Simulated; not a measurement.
# TmMg, r2SCAN0: a self-consistent calculation at fixed positions

Program: an electronic-structure code (development build), plane waves with its own PAW datasets. The cell matches entry 1523863 of the Crystallography Open Database, at 1.049 times its volume per atom.

## Input

Lengths are in Å, energies in eV and positions fractional. Keys for the starting density, mixing and convergence are left out.

```yaml
crystal:
  lattice:
    - [3.8040138, 0.0, 0.0]
    - [0.0, 3.8040138, 0.0]
    - [0.0, 0.0, 3.8040138]
  atoms:
    - { symbol: Tm, position: [0.5, 0.5, 0.5], spin: 2.0 }
    - { symbol: Mg, position: [0.0, 0.0, 0.0], spin: 0.0 }
kpoints:
  mp_grid: { grid: [3, 3, 3], shift: [0, 0, 0] }
magnetization:
  spin_polarized: true
scf:
  occupations: { method: fermi_dirac }
hamiltonian:
  pseudopotentials: { kind: paw }
  xc: r2scan0
basis:
  ecutwfc: 500
```

## Result

The hybrid ran on the mesh above. Its free energy and density were then corrected to a 5×5×5 mesh, by adding the change that an r2SCAN run showed between the two meshes.

- Free energy: -14844.5241 eV per cell, -7422.2621 eV per atom (its zero depends on the PAW datasets)
- Valence electrons: 33
- Spin: collinear
- Total spin moment of the cell: about 1.9 μB

Electrons near each atom are the smooth valence density's integral over a sphere (radii in Å: Tm 1.40, Mg 1.40). The spheres may overlap, only waves up to 11 Å⁻¹ are summed, and the values aren't ionic charges. The spin moments are the program's own, from other spheres that don't overlap.

| Atom | Electrons | Spin moment, μB |
|---|---|---|
| Tm 1 | 20.53 | 2.13 |
| Mg 2 | 8.98 | 0.09 |

Long-wave Fourier components of the smooth valence density, as its integral over the cell times exp(-iG·r), in electrons:

| h k l | d, Å | Re | Im |
|---|---|---|---|
| 0 0 1 | 3.804 | -9.59 | 0.00 |
| 0 1 0 | 3.804 | -9.59 | 0.00 |
| 1 0 0 | 3.804 | -9.59 | 0.00 |
| 0 1 1 | 2.690 | 21.2 | 0.00 |
| 0 1 -1 | 2.690 | 21.1 | 0.00 |
| 1 0 1 | 2.690 | 21.2 | 0.00 |
| 1 0 -1 | 2.690 | 21.1 | 0.00 |
| 1 1 0 | 2.690 | 21.2 | 0.00 |
| 1 -1 0 | 2.690 | 21.1 | 0.00 |
| 1 1 1 | 2.196 | -6.49 | 0.00 |
| 1 1 -1 | 2.196 | -6.56 | 0.00 |
| 1 -1 1 | 2.196 | -6.56 | 0.00 |
| 1 -1 -1 | 2.196 | -6.56 | 0.00 |
| 0 0 2 | 1.902 | 16.6 | 0.00 |

A later search on this cell and these settings reached a state 8.7 meV per atom lower, so the state above isn't the ground state. A hybrid can settle in a wrong state on a partly filled d or f shell, so these values are doubtful.
